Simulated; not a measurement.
# CuCrS2, r2SCANh: a self-consistent calculation at fixed positions

Program: an electronic-structure code (development build), plane waves with its own PAW datasets. The cell is strained, with displaced atoms. It was generated, and needn't be a real material.

## Input

Lengths are in Å, energies in eV and positions fractional. Keys for the starting density, mixing and convergence are left out.

```yaml
crystal:
  lattice:
    - [3.3378, -0.000456, -0.000969]
    - [-1.669294, 2.896548, -0.001569]
    - [-0.001471, -1.935121, 5.986409]
  atoms:
    - { symbol: Cu, position: [0.206605, 0.377277, 0.430734], spin: 1.0 }
    - { symbol: Cr, position: [0.945666, 0.917593, 0.016982], spin: 3.0 }
    - { symbol: S, position: [0.335547, 0.600781, 0.787004] }
    - { symbol: S, position: [0.762217, 0.520001, 0.235035] }
kpoints:
  mp_grid: { grid: [4, 4, 2], shift: [0, 0, 0] }
magnetization:
  spin_polarized: true
scf:
  occupations: { method: gaussian, width: 0.0135 }
hamiltonian:
  pseudopotentials: { kind: paw }
  xc: r2scanh
basis:
  ecutwfc: 500
```

## Result

The hybrid ran on the mesh above. Its free energy and density were then corrected to a 6×6×3 mesh, by adding the change that an r2SCAN run showed between the two meshes.

- Free energy: -11825.3003 eV per cell, -2956.3251 eV per atom (its zero depends on the PAW datasets)
- Valence electrons: 45
- k-points at the start of the run: 20
- Spin: collinear
- Total spin moment of the cell: about 3.0 μB

Electrons near each atom are the smooth valence density's integral over a sphere (radii in Å: Cu 1.40, Cr 1.40, S 1.32). The spheres may overlap, only waves up to 11 Å⁻¹ are summed, and the values aren't ionic charges. The spin moments are the program's own, from other spheres that don't overlap.

| Atom | Electrons | Spin moment, μB |
|---|---|---|
| Cu 1 | 19.14 | 0.02 |
| Cr 2 | 14.04 | 2.38 |
| S 3 | 5.72 | 0.01 |
| S 4 | 5.95 | -0.01 |

Long-wave Fourier components of the smooth valence density, as the integral over the cell of the density times exp(-iG·r), in electrons:

| h k l | d, Å | Re | Im |
|---|---|---|---|
| 0 0 1 | 5.985 | -2.03 | -8.77 |
| 0 0 2 | 2.993 | 13.6 | 9.86 |
| 0 1 -1 | 2.860 | 21.2 | 9.87 |
| 1 -1 0 | 2.856 | 15.7 | 10.9 |
| 1 0 0 | 2.854 | 11.3 | -10.3 |
| 0 1 0 | 2.755 | -6.45 | -3.71 |
| 1 0 -1 | 2.753 | 5.83 | 18.8 |
| 1 -1 1 | 2.753 | 3.12 | -16.5 |
| 0 1 -2 | 2.435 | -3.84 | 5.95 |
| 1 -1 -1 | 2.431 | 0.73 | -7.86 |
| 1 0 1 | 2.430 | 2.12 | 10.7 |
| 1 0 -2 | 2.254 | -1.01 | -6.21 |
| 0 1 1 | 2.253 | 10.3 | 15.2 |
| 1 -1 2 | 2.253 | 1.51 | 8.78 |

This state isn't known to be the ground state. The atoms' spin moments are those before the correction to the finer mesh. A hybrid can settle in a wrong state on a partly filled d or f shell, so these values are doubtful.
